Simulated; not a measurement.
# KZn4P3, r2SCAN: a self-consistent calculation at fixed positions

Program: an electronic-structure code (development build), plane waves with its own PAW datasets. The cell is strained, with displaced atoms. It was generated, and needn't be a real material.

## Input

Lengths are in Å, energies in eV and positions fractional. Keys for the starting density, mixing and convergence are left out.

```yaml
crystal:
  lattice:
    - [4.157776, 0.007299, 0.001163]
    - [-2.072567, 3.606745, 0.008852]
    - [-0.000939, -2.376245, 11.697331]
  atoms:
    - { symbol: K, position: [0.443827, 0.997147, 0.508802] }
    - { symbol: Zn, position: [0.333985, 0.581132, 0.904777] }
    - { symbol: Zn, position: [0.696698, 0.392663, 0.075731] }
    - { symbol: Zn, position: [0.221332, 0.313124, 0.289348] }
    - { symbol: Zn, position: [0.873791, 0.799249, 0.732181] }
    - { symbol: P, position: [0.258951, 0.474774, 0.702199] }
    - { symbol: P, position: [0.734507, 0.488989, 0.276699] }
    - { symbol: P, position: [0.97779, 0.933924, 0.990661] }
kpoints:
  mp_grid: { grid: [5, 5, 2], shift: [0.5, 0.0, 0.0] }
magnetization:
  spin_polarized: false
scf:
  occupations: { method: cold, width: 0.1126 }
  lower_state_search: "off"
hamiltonian:
  pseudopotentials: { kind: paw }
  xc: r2scan
basis:
  ecutwfc: 500
```

## Result

- Free energy: -17123.6622 eV per cell, -2140.4578 eV per atom (its zero depends on the PAW datasets)
- Energy extrapolated to zero smearing: -17123.6622 eV per cell
- Valence electrons: 72
- k-points at the start of the run: 26
- Spin: not polarised

Electrons near each atom are the smooth valence density's integral over a sphere (radii in Å: K 1.40, Zn 1.40, P 1.39). The spheres may overlap, only waves up to 11 Å⁻¹ are summed, and the values aren't ionic charges.

| Atom | Electrons |
|---|---|
| K 1 | 7.84 |
| Zn 2 | 11.21 |
| Zn 3 | 11.22 |
| Zn 4 | 11.62 |
| Zn 5 | 11.31 |
| P 6 | 4.66 |
| P 7 | 4.98 |
| P 8 | 4.50 |

Long-wave Fourier components of the smooth valence density, as the integral over the cell of the density times exp(-iG·r), in electrons:

| h k l | d, Å | Re | Im |
|---|---|---|---|
| 0 0 1 | 11.704 | 9.84 | 2.11 |
| 0 0 2 | 5.852 | -5.62 | 2.63 |
| 0 0 3 | 3.901 | 9.26 | 0.14 |
| 1 0 0 | 3.591 | -2.99 | -3.35 |
| 0 1 -1 | 3.590 | 7.09 | -4.67 |
| 1 -1 0 | 3.580 | 10.5 | -1.33 |
| 0 1 0 | 3.540 | -12.7 | -0.34 |
| 1 0 -1 | 3.533 | 2.17 | 1.72 |
| 1 -1 1 | 3.523 | -2.53 | 2.48 |
| 1 0 1 | 3.341 | -1.94 | 8.55 |
| 0 1 -2 | 3.333 | 8.01 | 2.38 |
| 1 -1 -1 | 3.331 | 6.37 | -2.24 |
| 0 1 1 | 3.218 | -35.1 | 5.80 |
| 1 0 -2 | 3.206 | -30.1 | 3.31 |

This state isn't known to be the ground state.
